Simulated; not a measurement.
# F6VHf, LDA: a self-consistent calculation at fixed positions

Program: an electronic-structure code (development build), plane waves with its own PAW datasets. The cell is strained, with displaced atoms. It was generated, and needn't be a real material.

## Input

Lengths are in Å, energies in eV and positions fractional. Keys for the starting density, mixing and convergence are left out.

```yaml
crystal:
  lattice:
    - [0.00403, 4.115996, 4.108353]
    - [4.065448, 0.019405, 4.092978]
    - [4.109738, 4.144911, -0.024885]
  atoms:
    - { symbol: F, position: [0.243278, 0.245007, 0.749285] }
    - { symbol: F, position: [0.757952, 0.756577, 0.235277] }
    - { symbol: F, position: [0.751341, 0.250386, 0.242442] }
    - { symbol: F, position: [0.249713, 0.755989, 0.738432] }
    - { symbol: F, position: [0.242784, 0.749368, 0.235525] }
    - { symbol: F, position: [0.754303, 0.235289, 0.750339] }
    - { symbol: V, position: [0.507592, 0.476481, 0.500984] }
    - { symbol: Hf, position: [0.013817, 0.984306, 0.0081] }
kpoints:
  mp_grid: { grid: [4, 4, 4], shift: [0.0, 0.5, 0.5] }
magnetization:
  spin_polarized: false
scf:
  occupations: { method: fermi_dirac }
  lower_state_search: "off"
hamiltonian:
  pseudopotentials: { kind: paw }
  xc: lda
basis:
  ecutwfc: 420
```

## Result

- Free energy: -23107.0364 eV per cell, -2888.3795 eV per atom (its zero depends on the PAW datasets)
- Energy extrapolated to zero smearing: -23106.8585 eV per cell
- Valence electrons: 81
- k-points at the start of the run: 32
- Spin: not polarised

Electrons near each atom are the smooth valence density's integral over a sphere (radii in Å: F 0.96, V 1.40, Hf 1.40). The spheres may overlap, only waves up to 11 Å⁻¹ are summed, and the values aren't ionic charges.

| Atom | Electrons |
|---|---|
| F 1 | 6.72 |
| F 2 | 6.71 |
| F 3 | 6.73 |
| F 4 | 6.71 |
| F 5 | 6.76 |
| F 6 | 6.70 |
| V 7 | 12.18 |
| Hf 8 | 24.55 |

Long-wave Fourier components of the smooth valence density, as its integral over the cell times exp(-iG·r), in electrons:

| h k l | d, Å | Re | Im |
|---|---|---|---|
| 0 0 1 | 4.779 | 11.9 | -0.91 |
| 1 1 1 | 4.741 | 11.9 | -1.65 |
| 1 0 0 | 4.735 | 11.9 | -1.30 |
| 0 1 0 | 4.711 | 12.1 | 0.56 |
| 1 0 1 | 4.120 | 42.3 | -2.71 |
| 1 1 0 | 4.113 | 42.4 | 1.76 |
| 0 1 1 | 4.085 | 42.2 | 3.54 |
| 1 1 2 | 2.918 | 14.4 | -2.50 |
| 0 1 -1 | 2.914 | 14.1 | 3.50 |
| 1 0 -1 | 2.913 | 14.4 | -0.08 |
| 2 1 1 | 2.908 | 14.3 | -2.99 |
| 1 2 1 | 2.884 | 13.9 | 4.01 |
| 1 -1 0 | 2.884 | 13.9 | -4.48 |
| 1 0 2 | 2.494 | 6.55 | -2.55 |

This state isn't known to be the ground state.
